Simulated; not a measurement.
# B11P12, r2SCAN: a self-consistent calculation at fixed positions

Program: an electronic-structure code (development build), plane waves with its own PAW datasets. The cell is a crystal's, with a point defect. It was generated, and needn't be a real material.

## Input

Lengths are in Å, energies in eV and positions fractional. Keys for the starting density, mixing and convergence are left out.

```yaml
crystal:
  lattice:
    - [0.0, 4.51119428, 4.51119428]
    - [4.51119428, 0.0, 4.51119428]
    - [6.76679142, 6.76679142, 0.0]
  atoms:
    - { symbol: B, position: [0.0, 0.0, 0.333333333] }
    - { symbol: B, position: [0.0, 0.0, 0.666666667] }
    - { symbol: B, position: [0.0, 0.5, 0.0] }
    - { symbol: B, position: [0.0, 0.5, 0.333333333] }
    - { symbol: B, position: [0.0, 0.5, 0.666666667] }
    - { symbol: B, position: [0.5, 0.0, 0.0] }
    - { symbol: B, position: [0.5, 0.0, 0.333333333] }
    - { symbol: B, position: [0.5, 0.0, 0.666666667] }
    - { symbol: B, position: [0.5, 0.5, 0.0] }
    - { symbol: B, position: [0.5, 0.5, 0.333333333] }
    - { symbol: B, position: [0.5, 0.5, 0.666666667] }
    - { symbol: P, position: [0.130454164, 0.130454164, 0.086969443], spin: 0.5 }
    - { symbol: P, position: [0.125, 0.125, 0.416666667] }
    - { symbol: P, position: [0.130454164, 0.130454164, 0.739091672], spin: 0.5 }
    - { symbol: P, position: [0.130454164, 0.608637507, 0.086969443], spin: 0.5 }
    - { symbol: P, position: [0.125, 0.625, 0.416666667] }
    - { symbol: P, position: [0.125, 0.625, 0.75] }
    - { symbol: P, position: [0.608637507, 0.130454164, 0.086969443], spin: 0.5 }
    - { symbol: P, position: [0.625, 0.125, 0.416666667] }
    - { symbol: P, position: [0.625, 0.125, 0.75] }
    - { symbol: P, position: [0.625, 0.625, 0.083333333] }
    - { symbol: P, position: [0.625, 0.625, 0.416666667] }
    - { symbol: P, position: [0.625, 0.625, 0.75] }
kpoints:
  mp_grid: { grid: [4, 4, 3], shift: [0.5, 0.5, 0.0] }
magnetization:
  spin_polarized: true
scf:
  occupations: { method: gaussian, width: 0.0871 }
hamiltonian:
  pseudopotentials: { kind: paw }
  xc: r2scan
basis:
  ecutwfc: 500
total_charge: -1
```

## Result

- Free energy: -10830.0642 eV per cell, -470.8724 eV per atom (its zero depends on the PAW datasets)
- Energy extrapolated to zero smearing: -10830.0565 eV per cell
- Valence electrons: 94
- k-points at the start of the run: 16
- Spin: collinear
- Total spin moment of the cell: about 0.1 μB

Electrons near each atom are the smooth valence density's integral over a sphere (radii in Å: B 1.15, P 1.39). The spheres may overlap, only waves up to 11 Å⁻¹ are summed, and the values aren't ionic charges. The spin moments are the program's own, from other spheres that don't overlap.

| Atom | Electrons | Spin moment, μB |
|---|---|---|
| B 1 | 3.41 | 0.00 |
| B 2 | 3.40 | 0.00 |
| B 3 | 3.40 | 0.00 |
| B 4 | 3.39 | 0.00 |
| B 5 | 3.39 | 0.00 |
| B 6 | 3.40 | 0.00 |
| B 7 | 3.39 | 0.00 |
| B 8 | 3.39 | 0.00 |
| B 9 | 3.40 | 0.00 |
| B 10 | 3.37 | 0.00 |
| B 11 | 3.37 | 0.00 |
| P 12 | 5.05 | 0.01 |
| P 13 | 5.30 | 0.00 |
| P 14 | 5.15 | 0.00 |
| P 15 | 5.07 | 0.01 |
| P 16 | 5.30 | 0.00 |
| P 17 | 5.29 | 0.00 |
| P 18 | 5.07 | 0.01 |
| P 19 | 5.30 | 0.00 |
| P 20 | 5.29 | 0.00 |
| P 21 | 5.28 | 0.00 |
| P 22 | 5.29 | 0.00 |
| P 23 | 5.29 | 0.00 |

Long-wave Fourier components of the smooth valence density, as its integral over the cell times exp(-iG·r), in electrons:

| h k l | d, Å | Re | Im |
|---|---|---|---|
| 0 0 1 | 7.814 | -3.02 | -0.24 |
| 1 1 1 | 5.525 | -2.79 | 0.38 |
| 0 1 0 | 5.209 | -2.59 | -0.63 |
| 0 1 1 | 5.209 | -2.96 | -0.06 |
| 1 0 1 | 5.209 | -2.96 | -0.06 |
| 1 0 0 | 5.209 | -2.59 | -0.63 |
| 1 1 0 | 4.511 | -2.93 | -0.04 |
| 1 1 2 | 4.511 | -2.45 | 0.56 |
| 0 0 2 | 3.907 | -2.16 | -0.63 |
| 0 1 -1 | 3.790 | -2.08 | -0.21 |
| 0 1 2 | 3.790 | -2.58 | 0.00 |
| 1 0 2 | 3.790 | -2.58 | 0.00 |
| 1 0 -1 | 3.790 | -2.08 | -0.21 |
| 1 -1 0 | 3.190 | -1.34 | 0.00 |

This state isn't known to be the ground state.
